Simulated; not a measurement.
# Tb3InN, PBE: a self-consistent calculation at fixed positions

Program: an electronic-structure code (development build), plane waves with its own PAW datasets. The cell is strained, with displaced atoms. It was generated, and needn't be a real material.

## Input

Lengths are in Å, energies in eV and positions fractional. Keys for the starting density, mixing and convergence are left out.

```yaml
crystal:
  lattice:
    - [4.765427, -0.018909, 0.017842]
    - [-0.018909, 4.810545, 0.013251]
    - [0.017842, 0.013251, 4.790478]
  atoms:
    - { symbol: Tb, position: [0.501912, 0.503617, 0.003144] }
    - { symbol: Tb, position: [0.025711, 0.500085, 0.504363] }
    - { symbol: Tb, position: [0.507659, 0.016358, 0.497] }
    - { symbol: In, position: [0.003768, 0.001079, 0.005575] }
    - { symbol: "N", position: [0.496997, 0.485729, 0.50661] }
kpoints:
  mp_grid: { grid: [4, 4, 4], shift: [0.5, 0.0, 0.5] }
magnetization:
  spin_polarized: false
scf:
  occupations: { method: fermi_dirac, width: 0.0992 }
  lower_state_search: "off"
hamiltonian:
  pseudopotentials: { kind: paw }
  xc: pbe
basis:
  ecutwfc: 420
```

## Result

- Free energy: -35802.3242 eV per cell, -7160.4648 eV per atom (its zero depends on the PAW datasets)
- Energy extrapolated to zero smearing: -35801.2174 eV per cell
- Valence electrons: 75
- k-points at the start of the run: 32
- Spin: not polarised

Electrons near each atom are the smooth valence density's integral over a sphere (radii in Å: Tb 1.40, In 1.40, N 1.02). The spheres may overlap, only waves up to 11 Å⁻¹ are summed, and the values aren't ionic charges.

| Atom | Electrons |
|---|---|
| Tb 1 | 16.98 |
| Tb 2 | 17.02 |
| Tb 3 | 17.00 |
| In 4 | 11.57 |
| N 5 | 4.89 |

Long-wave Fourier components of the smooth valence density, as its integral over the cell times exp(-iG·r), in electrons:

| h k l | d, Å | Re | Im |
|---|---|---|---|
| 0 1 0 | 4.810 | -9.33 | -1.70 |
| 0 0 1 | 4.790 | -9.27 | -0.35 |
| 1 0 0 | 4.765 | -9.44 | -1.88 |
| 0 1 1 | 3.404 | -0.43 | 1.10 |
| 1 -1 0 | 3.399 | -0.30 | 1.07 |
| 1 0 1 | 3.391 | -0.26 | 1.85 |
| 0 1 -1 | 3.385 | -0.42 | 2.67 |
| 1 1 0 | 3.372 | -0.21 | 3.69 |
| 1 0 -1 | 3.366 | -0.41 | 1.09 |
| 1 -1 1 | 2.774 | 36.3 | -1.34 |
| 1 -1 -1 | 2.770 | 36.4 | -0.51 |
| 1 1 1 | 2.769 | 36.1 | -4.78 |
| 1 1 -1 | 2.745 | 36.0 | -3.91 |
| 0 2 0 | 2.405 | 37.3 | -1.95 |

This state isn't known to be the ground state.
